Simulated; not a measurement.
# Ta2S6Ag2, r2SCAN +U: a self-consistent calculation at fixed positions

Program: an electronic-structure code (development build), plane waves with its own PAW datasets. The cell is strained, with displaced atoms. It was generated, and needn't be a real material.

## Input

Lengths are in Å, energies in eV and positions fractional. Keys for the starting density, mixing and convergence are left out.

```yaml
crystal:
  lattice:
    - [3.390529, -0.025002, -0.03152]
    - [1.747338, -7.006634, -0.000766]
    - [0.072356, 0.016526, -7.529611]
  atoms:
    - { symbol: Ta, position: [0.268808, 0.453688, 0.755215] }
    - { symbol: Ta, position: [0.712972, 0.513654, 0.259291] }
    - { symbol: S, position: [0.899289, 0.213674, 0.745852] }
    - { symbol: S, position: [0.153498, 0.773238, 0.236363] }
    - { symbol: Ag, position: [0.990242, 0.008163, 0.49535] }
    - { symbol: Ag, position: [0.003764, 0.992448, 0.998778] }
    - { symbol: S, position: [0.667024, 0.658735, 0.567121] }
    - { symbol: S, position: [0.347828, 0.337239, 0.070938] }
    - { symbol: S, position: [0.325254, 0.335943, 0.438714] }
    - { symbol: S, position: [0.636033, 0.658599, 0.936903] }
kpoints:
  mp_grid: { grid: [6, 3, 3], shift: [0.0, 0.5, 0.5] }
magnetization:
  spin_polarized: false
scf:
  occupations: { method: cold, width: 0.2515 }
  lower_state_search: "off"
hamiltonian:
  pseudopotentials: { kind: paw }
  xc: r2scan
  hubbard:
    projectors: all-electron-ortho-atomic
    sites: [{ species: Ta, l: d, u_eff: 5.56 }]
basis:
  ecutwfc: 500
```

## Result

- Free energy: -40525.6596 eV per cell, -4052.5660 eV per atom (its zero depends on the PAW datasets)
- Energy extrapolated to zero smearing: -40525.6641 eV per cell
- Valence electrons: 100
- k-points at the start of the run: 28
- Spin: not polarised

Electrons near each atom are the smooth valence density's integral over a sphere (radii in Å: Ta 1.40, S 1.32, Ag 1.40). The spheres may overlap, only waves up to 11 Å⁻¹ are summed, and the values aren't ionic charges.

| Atom | Electrons |
|---|---|
| Ta 1 | 11.20 |
| Ta 2 | 11.24 |
| S 3 | 5.74 |
| S 4 | 5.64 |
| Ag 5 | 18.04 |
| Ag 6 | 18.07 |
| S 7 | 5.46 |
| S 8 | 5.57 |
| S 9 | 5.60 |
| S 10 | 5.46 |

Eigenvalues of the Hubbard occupation matrices (for one spin):

- Ta 1 5d: 0.19 0.36 0.38 0.39 0.42
- Ta 2 5d: 0.23 0.33 0.36 0.41 0.41

Long-wave Fourier components of the smooth valence density, as its integral over the cell times exp(-iG·r), in electrons:

| h k l | d, Å | Re | Im |
|---|---|---|---|
| 0 0 1 | 7.529 | -0.05 | -0.42 |
| 0 1 0 | 6.994 | 4.07 | -2.35 |
| 0 1 -1 | 5.136 | -6.06 | 1.78 |
| 0 1 1 | 5.112 | 6.64 | 2.40 |
| 0 0 2 | 3.764 | 15.6 | 1.31 |
| 0 2 0 | 3.497 | 29.6 | 2.09 |
| 0 1 -2 | 3.321 | 35.0 | 1.56 |
| 0 1 2 | 3.308 | 35.6 | 1.16 |
| 1 1 0 | 3.306 | 26.8 | -0.47 |
| 1 0 0 | 3.283 | 21.8 | -0.63 |
| 0 2 -1 | 3.177 | -1.45 | 3.81 |
| 0 2 1 | 3.166 | 0.85 | 1.81 |
| 1 1 1 | 3.046 | -5.17 | -1.69 |
| 1 0 1 | 3.031 | 4.91 | -0.85 |

This state isn't known to be the ground state.
